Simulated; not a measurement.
# Pr4Sn2Zn10, a composed functional: a self-consistent calculation at fixed positions

Program: an electronic-structure code (development build), plane waves with its own PAW datasets. The cell is a slab in vacuum. It was generated, and needn't be a real material.

## Input

Lengths are in Å, energies in eV and positions fractional. Keys for the starting density, mixing and convergence are left out.

```yaml
crystal:
  lattice:
    - [4.495214, 0.0, 0.0]
    - [0.272507, -8.977899, 0.0]
    - [0.0, 0.0, 24.40111617]
  atoms:
    - { symbol: Pr, position: [0.897228, 0.727759, 0.40343193] }
    - { symbol: Pr, position: [0.427269, 0.256378, 0.46508943] }
    - { symbol: Pr, position: [0.419038, 0.982012, 0.60446471] }
    - { symbol: Pr, position: [0.412961, 0.528592, 0.60979336] }
    - { symbol: Sn, position: [0.95684, 0.76955, 0.65165528] }
    - { symbol: Sn, position: [0.934991, 0.26296, 0.56307024] }
    - { symbol: Zn, position: [0.442586, 0.926739, 0.49457198] }
    - { symbol: Zn, position: [0.933659, 0.385842, 0.39853012] }
    - { symbol: Zn, position: [0.863049, 0.113023, 0.39106897] }
    - { symbol: Zn, position: [0.482555, 0.610388, 0.49246195] }
    - { symbol: Zn, position: [0.355006, 0.971592, 0.38167925] }
    - { symbol: Zn, position: [0.960217, 0.506348, 0.50397035] }
    - { symbol: Zn, position: [0.948258, 0.016395, 0.49734648] }
    - { symbol: Zn, position: [0.419368, 0.501061, 0.38469481] }
    - { symbol: Zn, position: [0.907551, 0.753728, 0.54862577] }
    - { symbol: Zn, position: [0.415257, 0.256164, 0.34834472] }
kpoints:
  mp_grid: { grid: [4, 2, 1], shift: [0.0, 0.0, 0.0] }
magnetization:
  spin_polarized: false
scf:
  occupations: { method: fermi_dirac, width: 0.014 }
  lower_state_search: "off"
hamiltonian:
  pseudopotentials: { kind: paw }
  xc:
    exchange: { pbe: { weight: 1.0, kappa: 0.587, mu: 0.1038 } }
    correlation: lyp
efield:
  axis: 3
  dipole_correction: true
basis:
  ecutwfc: 420
```

## Result

- Free energy: -71683.0597 eV per cell, -4480.1912 eV per atom (its zero depends on the PAW datasets)
- Energy extrapolated to zero smearing: -71683.0166 eV per cell
- Valence electrons: 200
- k-points at the start of the run: 6
- Spin: not polarised

Electrons near each atom are the smooth valence density's integral over a sphere (radii in Å: Pr 1.40, Sn 1.40, Zn 1.40). The spheres may overlap, only waves up to 11 Å⁻¹ are summed, and the values aren't ionic charges.

| Atom | Electrons |
|---|---|
| Pr 1 | 10.38 |
| Pr 2 | 10.50 |
| Pr 3 | 10.40 |
| Pr 4 | 10.35 |
| Sn 5 | 12.41 |
| Sn 6 | 12.37 |
| Zn 7 | 11.45 |
| Zn 8 | 11.46 |
| Zn 9 | 11.37 |
| Zn 10 | 11.41 |
| Zn 11 | 11.21 |
| Zn 12 | 11.51 |
| Zn 13 | 11.44 |
| Zn 14 | 11.42 |
| Zn 15 | 11.37 |
| Zn 16 | 11.23 |

Long-wave Fourier components of the smooth valence density, as its integral over the cell times exp(-iG·r), in electrons:

| h k l | d, Å | Re | Im |
|---|---|---|---|
| 0 0 1 | 24.401 | -166 | -15.1 |
| 0 0 2 | 12.201 | 86.5 | 22.5 |
| 0 1 0 | 8.978 | -0.29 | 2.19 |
| 0 1 1 | 8.426 | -23.0 | -0.63 |
| 0 1 -1 | 8.426 | 24.2 | -3.30 |
| 0 0 3 | 8.134 | -7.74 | -17.6 |
| 0 1 2 | 7.231 | 27.7 | 0.27 |
| 0 1 -2 | 7.231 | -29.6 | 4.20 |
| 0 0 4 | 6.100 | -31.1 | 2.06 |
| 0 1 3 | 6.028 | -12.5 | -2.65 |
| 0 1 -3 | 6.028 | 13.4 | -6.17 |
| 0 1 4 | 5.046 | -7.21 | 7.13 |
| 0 1 -4 | 5.046 | 9.53 | 9.29 |
| 0 0 5 | 4.880 | 23.0 | 16.7 |

This state isn't known to be the ground state.
